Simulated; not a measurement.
# I2NaCu, r2SCAN: a self-consistent calculation at fixed positions

Program: an electronic-structure code (development build), plane waves with its own PAW datasets. The cell is a known structure type with other elements put in, then strained and with its atoms displaced. It was generated, and needn't be a real material.

## Input

Lengths are in Å, energies in eV and positions fractional. Keys for the starting density, mixing and convergence are left out.

```yaml
crystal:
  lattice:
    - [3.626286, -0.121938, -0.052559]
    - [1.579879, 6.975935, -0.047692]
    - [1.751918, -0.118903, 4.430983]
  atoms:
    - { symbol: I, position: [0.460229, 0.256552, 0.956433] }
    - { symbol: I, position: [0.616707, 0.780312, 0.117995] }
    - { symbol: Na, position: [0.914733, 0.497728, 0.483098] }
    - { symbol: Cu, position: [0.936104, 0.005612, 0.015285] }
kpoints:
  mp_grid: { grid: [5, 3, 4], shift: [0.0, 0.0, 0.0] }
magnetization:
  spin_polarized: false
scf:
  occupations: { method: fermi_dirac }
  lower_state_search: "off"
hamiltonian:
  pseudopotentials: { kind: paw }
  xc: r2scan
basis:
  ecutwfc: 500
```

## Result

- Free energy: -23176.5616 eV per cell, -5794.1404 eV per atom (its zero depends on the PAW datasets)
- Energy extrapolated to zero smearing: -23176.5616 eV per cell
- Valence electrons: 62
- k-points at the start of the run: 31
- Spin: not polarised

Electrons near each atom are the smooth valence density's integral over a sphere (radii in Å: I 1.40, Na 1.40, Cu 1.40). The spheres may overlap, only waves up to 11 Å⁻¹ are summed, and the values aren't ionic charges.

| Atom | Electrons |
|---|---|
| I 1 | 15.28 |
| I 2 | 15.46 |
| Na 3 | 8.26 |
| Cu 4 | 19.12 |

Long-wave Fourier components of the smooth valence density, as its integral over the cell times exp(-iG·r), in electrons:

| h k l | d, Å | Re | Im |
|---|---|---|---|
| 0 1 0 | 7.024 | 12.0 | -0.98 |
| 0 0 1 | 4.456 | 31.5 | -7.76 |
| 0 1 -1 | 3.793 | 12.9 | -0.87 |
| 0 1 1 | 3.733 | 35.1 | -5.70 |
| 0 2 0 | 3.512 | 0.39 | 4.35 |
| 1 0 0 | 3.336 | 1.03 | 14.2 |
| 1 0 1 | 3.281 | -1.54 | 5.85 |
| 1 1 0 | 3.252 | -2.66 | 5.95 |
| 1 1 1 | 3.183 | 4.26 | 18.7 |
| 1 -1 0 | 2.821 | 15.0 | 1.81 |
| 1 -1 1 | 2.800 | 32.8 | 3.20 |
| 0 2 -1 | 2.782 | -10.0 | 0.86 |
| 0 2 1 | 2.735 | -5.67 | 3.41 |
| 1 2 0 | 2.674 | 31.4 | 1.33 |

This state isn't known to be the ground state.
